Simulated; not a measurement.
# InPt, r2SCAN: a self-consistent calculation at fixed positions

Program: an electronic-structure code (development build), plane waves with its own PAW datasets. The cell is a known structure type with other elements put in, at an estimated volume. It was generated, and needn't be a real material.

## Input

Lengths are in Å, energies in eV and positions fractional. Keys for the starting density, mixing and convergence are left out.

```yaml
crystal:
  lattice:
    - [3.258675, 0.0, 0.0]
    - [0.0, 3.258675, 0.0]
    - [0.0, 0.0, 3.258675]
  atoms:
    - { symbol: In, position: [0.5, 0.5, 0.5] }
    - { symbol: Pt, position: [0.0, 0.0, 0.0] }
kpoints:
  mp_grid: { grid: [6, 6, 6], shift: [0.0, 0.0, 0.0] }
magnetization:
  spin_polarized: false
scf:
  occupations: { method: gaussian, width: 0.0251 }
  lower_state_search: "off"
hamiltonian:
  pseudopotentials: { kind: paw }
  xc: r2scan
basis:
  ecutwfc: 500
```

## Result

- Free energy: -18149.5173 eV per cell, -9074.7587 eV per atom (its zero depends on the PAW datasets)
- Energy extrapolated to zero smearing: -18149.5173 eV per cell
- Valence electrons: 31
- k-points at the start of the run: 20
- Spin: not polarised

Electrons near each atom are the smooth valence density's integral over a sphere (radii in Å: In 1.40, Pt 1.40). The spheres may overlap, only waves up to 11 Å⁻¹ are summed, and the values aren't ionic charges.

| Atom | Electrons |
|---|---|
| In 1 | 11.58 |
| Pt 2 | 17.08 |

Long-wave Fourier components of the smooth valence density, as the integral over the cell of the density times exp(-iG·r), in electrons:

| h k l | d, Å | Re | Im |
|---|---|---|---|
| 0 0 1 | 3.259 | 3.66 | 0.00 |
| 0 1 0 | 3.259 | 3.66 | 0.00 |
| 1 0 0 | 3.259 | 3.66 | 0.00 |
| 0 1 1 | 2.304 | 13.7 | 0.00 |
| 0 1 -1 | 2.304 | 13.7 | 0.00 |
| 1 0 1 | 2.304 | 13.7 | 0.00 |
| 1 0 -1 | 2.304 | 13.7 | 0.00 |
| 1 1 0 | 2.304 | 13.7 | 0.00 |
| 1 -1 0 | 2.304 | 13.7 | 0.00 |
| 1 1 1 | 1.881 | 1.32 | 0.00 |
| 1 1 -1 | 1.881 | 1.32 | 0.00 |
| 1 -1 1 | 1.881 | 1.32 | 0.00 |
| 1 -1 -1 | 1.881 | 1.32 | 0.00 |
| 0 0 2 | 1.629 | 7.59 | 0.00 |

This state isn't known to be the ground state.
